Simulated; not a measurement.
# Ti2Sb2, PBE +U: a self-consistent calculation at fixed positions

Program: an electronic-structure code (development build), plane waves with its own PAW datasets. The cell is a known structure type with other elements put in, at an estimated volume. It was generated, and needn't be a real material.

## Input

Lengths are in Å, energies in eV and positions fractional. Keys for the starting density, mixing and convergence are left out.

```yaml
crystal:
  lattice:
    - [5.81755053, 2.90877527, 2.90877527]
    - [2.90877527, 5.81755053, 2.90877527]
    - [2.90877527, 2.90877527, 5.81755053]
  symmetry: { detect: false, time_reversal: true }
  atoms:
    - { symbol: Ti, position: [0.0, 0.0, 0.0], spin: 1.0 }
    - { symbol: Ti, position: [0.5, 0.5, 0.5], spin: -1.0 }
    - { symbol: Sb, position: [0.25, 0.25, 0.25] }
    - { symbol: Sb, position: [0.75, 0.75, 0.75] }
kpoints:
  mp_grid: { grid: [5, 5, 5], shift: [0.0, 0.0, 0.0] }
magnetization:
  spin_polarized: true
scf:
  occupations: { method: fermi_dirac, width: 0.0486 }
hamiltonian:
  pseudopotentials: { kind: paw }
  xc: pbe
  hubbard:
    sites: [{ species: Ti, l: d, u_eff: 4.35 }]
    projectors: all-electron-ortho-atomic
basis:
  ecutwfc: 420
```

## Result

- Free energy: -17963.0494 eV per cell, -4490.7624 eV per atom (its zero depends on the PAW datasets)
- Energy extrapolated to zero smearing: -17963.0460 eV per cell
- Valence electrons: 54
- k-points at the start of the run: 63
- Spin: collinear
- Total spin moment of the cell: about 0.1 μB

Electrons near each atom are the smooth valence density's integral over a sphere (radii in Å: Ti 1.40, Sb 1.40). The spheres may overlap, only waves up to 11 Å⁻¹ are summed, and the values aren't ionic charges. The spin moments are the program's own, from other spheres that don't overlap.

| Atom | Electrons | Spin moment, μB |
|---|---|---|
| Ti 1 | 10.59 | 1.43 |
| Ti 2 | 10.58 | -1.36 |
| Sb 3 | 13.32 | 0.00 |
| Sb 4 | 13.32 | 0.00 |

Long-wave Fourier components of the smooth valence density, as the integral over the cell of the density times exp(-iG·r), in electrons:

| h k l | d, Å | Re | Im |
|---|---|---|---|
| 1 0 0 | 3.508 | -0.05 | 0.00 |
| 0 0 1 | 3.508 | -0.04 | 0.00 |
| 0 1 0 | 3.508 | 0.06 | 0.00 |
| 2 2 2 | 3.359 | -3.84 | 0.00 |
| 1 0 1 | 3.359 | -3.88 | 0.00 |
| 1 1 0 | 3.359 | -3.82 | 0.00 |
| 0 1 1 | 3.359 | -3.81 | 0.00 |
| 2 1 1 | 2.909 | 31.4 | 0.00 |
| 1 1 2 | 2.909 | 31.3 | 0.00 |
| 1 2 1 | 2.909 | 31.5 | 0.00 |
| 2 1 2 | 2.669 | 0.07 | 0.00 |
| 1 2 2 | 2.669 | 0.03 | 0.00 |
| 3 3 3 | 2.239 | 0.06 | 0.00 |
| 2 3 2 | 2.239 | 0.19 | 0.00 |

This state isn't known to be the ground state.
